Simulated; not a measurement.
# TmHo2S3I3, a composed functional: a self-consistent calculation at fixed positions

Program: an electronic-structure code (development build), plane waves with its own PAW datasets. The cell is a crystal's, with a point defect. It was generated, and needn't be a real material.

## Input

Lengths are in Å, energies in eV and positions fractional. Keys for the starting density, mixing and convergence are left out.

```yaml
crystal:
  lattice:
    - [5.208842, 9.079563, -0.093267]
    - [-5.4259, 9.204882, -0.085995]
    - [-0.00283, -0.040283, 4.080312]
  atoms:
    - { symbol: Tm, position: [0.814703, 0.359505, 0.483995] }
    - { symbol: Ho, position: [0.357644, 0.821179, 0.5447] }
    - { symbol: Ho, position: [0.822191, 0.845915, 0.453766] }
    - { symbol: S, position: [0.202818, 0.135753, 0.456532] }
    - { symbol: S, position: [0.227494, 0.600749, 0.431719] }
    - { symbol: S, position: [0.623256, 0.170853, 0.497535] }
    - { symbol: I, position: [0.545289, 0.975877, 0.985879] }
    - { symbol: I, position: [0.959904, 0.509726, 0.10033] }
    - { symbol: I, position: [0.49528, 0.494926, 0.063931] }
kpoints:
  mp_grid: { grid: [2, 2, 5], shift: [0.5, 0.5, 0.5] }
magnetization:
  spin_polarized: false
scf:
  occupations: { method: fermi_dirac, width: 0.045 }
  lower_state_search: "off"
hamiltonian:
  pseudopotentials: { kind: paw }
  xc:
    exchange: { pbe: { weight: 1.0, kappa: 0.63, mu: 0.1723 } }
    correlation: { pbe: { weight: 1.0, beta: 0.0547 } }
basis:
  ecutwfc: 420
```

## Result

- Free energy: -60467.5226 eV per cell, -6718.6136 eV per atom (its zero depends on the PAW datasets)
- Energy extrapolated to zero smearing: -60467.1438 eV per cell
- Valence electrons: 134
- k-points at the start of the run: 10
- Spin: not polarised

Electrons near each atom are the smooth valence density's integral over a sphere (radii in Å: Tm 1.40, Ho 1.40, S 1.32, I 1.40). The spheres may overlap, only waves up to 11 Å⁻¹ are summed, and the values aren't ionic charges.

| Atom | Electrons |
|---|---|
| Tm 1 | 20.68 |
| Ho 2 | 18.75 |
| Ho 3 | 18.79 |
| S 4 | 4.97 |
| S 5 | 4.95 |
| S 6 | 4.97 |
| I 7 | 15.00 |
| I 8 | 15.05 |
| I 9 | 14.96 |

Long-wave Fourier components of the smooth valence density, as its integral over the cell times exp(-iG·r), in electrons:

| h k l | d, Å | Re | Im |
|---|---|---|---|
| 0 1 0 | 9.287 | -8.44 | 14.0 |
| 1 1 0 | 9.139 | -5.70 | -14.2 |
| 1 0 0 | 9.098 | -12.5 | 23.1 |
| 1 2 0 | 5.341 | -37.6 | 4.14 |
| 1 -1 0 | 5.316 | -34.2 | 2.78 |
| 2 1 0 | 5.233 | -33.1 | -11.5 |
| 0 2 0 | 4.643 | 17.6 | 38.3 |
| 2 2 0 | 4.569 | 0.41 | -29.9 |
| 2 0 0 | 4.549 | 1.23 | 35.0 |
| 0 0 1 | 4.080 | -25.9 | -16.0 |
| 1 1 -1 | 3.753 | -23.7 | 8.74 |
| 0 1 -1 | 3.747 | -12.8 | -19.7 |
| 1 0 -1 | 3.738 | -24.1 | 0.81 |
| 0 1 1 | 3.724 | -15.3 | 7.60 |

This state isn't known to be the ground state.
